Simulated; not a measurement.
# Zn2W2O8, PBE with spin-orbit coupling: a self-consistent calculation at fixed positions

Program: an electronic-structure code (development build), plane waves with its own PAW datasets. The cell is strained, with displaced atoms. It was generated, and needn't be a real material.

## Input

Lengths are in Å, energies in eV and positions fractional. Keys for the starting density, mixing and convergence are left out.

```yaml
crystal:
  lattice:
    - [4.70468459, -0.00478451, -0.00074756]
    - [-0.00583181, 5.74626464, -0.00550154]
    - [-0.0553091, -0.00468281, 4.94821842]
  atoms:
    - { symbol: Zn, position: [0.47752087, 0.6920629, 0.2393044] }
    - { symbol: Zn, position: [0.53020337, 0.320845, 0.73478112] }
    - { symbol: W, position: [0.00550524, 0.17912363, 0.25906697] }
    - { symbol: W, position: [0.99978533, 0.8221566, 0.75448888] }
    - { symbol: O, position: [0.25684479, 0.33308234, 0.3977081] }
    - { symbol: O, position: [0.73966411, 0.36013423, 0.13044644] }
    - { symbol: O, position: [0.7424223, 0.64140037, 0.60263761] }
    - { symbol: O, position: [0.26796976, 0.63432558, 0.89197923] }
    - { symbol: O, position: [0.21215442, 0.87899458, 0.47351471] }
    - { symbol: O, position: [0.81827722, 0.89278648, 0.03221277] }
    - { symbol: O, position: [0.8115556, 0.09230214, 0.53576909] }
    - { symbol: O, position: [0.19304922, 0.11955731, 0.96789691] }
kpoints:
  mp_grid: { grid: [4, 3, 4], shift: [0.5, 0.0, 0.5] }
magnetization:
  noncollinear: true
  spin_orbit: true
scf:
  occupations: { method: gaussian, width: 0.0184 }
hamiltonian:
  pseudopotentials: { kind: paw_fr }
  xc: pbe
basis:
  ecutwfc: 420
```

## Result

- Free energy: -31995.5297 eV per cell, -2666.2941 eV per atom (its zero depends on the PAW datasets)
- Energy extrapolated to zero smearing: -31995.5297 eV per cell
- Valence electrons: 100
- k-points at the start of the run: 24
- Spin: spinor wavefunctions, with every site's spin moment under 0.01 μB

Electrons near each atom are the smooth valence density's integral over a sphere (radii in Å: Zn 1.40, W 1.40, O 0.95). The spheres may overlap, only waves up to 11 Å⁻¹ are summed, and the values aren't ionic charges.

| Atom | Electrons |
|---|---|
| Zn 1 | 11.24 |
| Zn 2 | 11.11 |
| W 3 | 15.27 |
| W 4 | 14.79 |
| O 5 | 6.01 |
| O 6 | 5.82 |
| O 7 | 5.82 |
| O 8 | 5.80 |
| O 9 | 5.92 |
| O 10 | 6.00 |
| O 11 | 5.98 |
| O 12 | 5.92 |

Long-wave Fourier components of the smooth valence density, as its integral over the cell times exp(-iG·r), in electrons:

| h k l | d, Å | Re | Im |
|---|---|---|---|
| 0 1 0 | 5.746 | 5.02 | 0.14 |
| 0 0 1 | 4.948 | -1.32 | -0.26 |
| 1 0 0 | 4.704 | 6.63 | -0.25 |
| 0 1 -1 | 3.753 | 6.08 | 2.13 |
| 0 1 1 | 3.746 | -7.02 | 1.14 |
| 1 -1 0 | 3.644 | 18.9 | 0.20 |
| 1 1 0 | 3.636 | 22.3 | -1.19 |
| 1 0 -1 | 3.429 | 2.89 | -0.65 |
| 1 0 1 | 3.390 | -1.98 | -0.44 |
| 1 -1 -1 | 2.945 | -26.0 | 0.72 |
| 1 1 -1 | 2.944 | 26.8 | -0.91 |
| 1 -1 1 | 2.924 | 26.2 | 1.88 |
| 1 1 1 | 2.916 | -25.3 | 1.33 |
| 0 2 0 | 2.873 | -21.1 | 0.66 |

This state isn't known to be the ground state.
